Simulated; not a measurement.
# Pb2Pd4Gd4, a composed functional: a self-consistent calculation at fixed positions

Program: an electronic-structure code (development build), plane waves with its own PAW datasets. The cell matches entry 1532874 of the Crystallography Open Database, at 0.975 times its volume per atom.

## Input

Lengths are in Å, energies in eV and positions fractional. Keys for the starting density, mixing and convergence are left out.

```yaml
crystal:
  lattice:
    - [7.71768318, 0.0, 0.0]
    - [0.0, 7.71768318, 0.0]
    - [0.0, 0.0, 3.68952239]
  atoms:
    - { symbol: Pb, position: [0.0, 0.0, 0.0] }
    - { symbol: Pb, position: [0.5, 0.5, 0.0] }
    - { symbol: Pd, position: [0.3762, 0.8762, 0.0] }
    - { symbol: Pd, position: [0.1238, 0.3762, 0.0] }
    - { symbol: Pd, position: [0.6238, 0.1238, 0.0] }
    - { symbol: Pd, position: [0.8762, 0.6238, 0.0] }
    - { symbol: Gd, position: [0.1746, 0.6746, 0.5] }
    - { symbol: Gd, position: [0.3254, 0.1746, 0.5] }
    - { symbol: Gd, position: [0.8254, 0.3254, 0.5] }
    - { symbol: Gd, position: [0.6746, 0.8254, 0.5] }
kpoints:
  mp_grid: { grid: [3, 3, 5], shift: [0.5, 0.5, 0.0] }
magnetization:
  spin_polarized: false
scf:
  occupations: { method: fermi_dirac, width: 0.012 }
  lower_state_search: "off"
hamiltonian:
  pseudopotentials: { kind: paw }
  xc: { exchange: { pbe: 0.62, slater: 0.38 }, correlation: pbe }
basis:
  ecutwfc: 420
```

## Result

- Free energy: -88008.6363 eV per cell, -8800.8636 eV per atom (its zero depends on the PAW datasets)
- Energy extrapolated to zero smearing: -88008.5660 eV per cell
- Valence electrons: 172
- k-points at the start of the run: 9
- Spin: not polarised

Electrons near each atom are the smooth valence density's integral over a sphere (radii in Å: Pb 1.40, Pd 1.40, Gd 1.40). The spheres may overlap, only waves up to 11 Å⁻¹ are summed, and the values aren't ionic charges.

| Atom | Electrons |
|---|---|
| Pb 1 | 12.10 |
| Pb 2 | 12.10 |
| Pd 3 | 17.37 |
| Pd 4 | 17.37 |
| Pd 5 | 17.37 |
| Pd 6 | 17.37 |
| Gd 7 | 15.93 |
| Gd 8 | 15.93 |
| Gd 9 | 15.93 |
| Gd 10 | 15.93 |

Long-wave Fourier components of the smooth valence density, as the integral over the cell of the density times exp(-iG·r), in electrons:

| h k l | d, Å | Re | Im |
|---|---|---|---|
| 1 1 0 | 5.457 | -21.6 | 0.00 |
| 1 -1 0 | 5.457 | -21.6 | 0.00 |
| 0 2 0 | 3.859 | -9.97 | 0.00 |
| 2 0 0 | 3.859 | -9.97 | 0.00 |
| 0 0 1 | 3.689 | 22.7 | 0.00 |
| 1 2 0 | 3.451 | 2.20 | 0.00 |
| 1 -2 0 | 3.451 | -2.20 | 0.00 |
| 2 1 0 | 3.451 | -2.20 | 0.00 |
| 2 -1 0 | 3.451 | 2.20 | 0.00 |
| 1 1 1 | 3.057 | 0.18 | 0.00 |
| 1 1 -1 | 3.057 | 0.18 | 0.00 |
| 1 -1 1 | 3.057 | 0.18 | 0.00 |
| 1 -1 -1 | 3.057 | 0.18 | 0.00 |
| 2 2 0 | 2.729 | 26.6 | 0.00 |

This state isn't known to be the ground state. Spin polarisation was switched off, and a magnetic state may lie much lower.
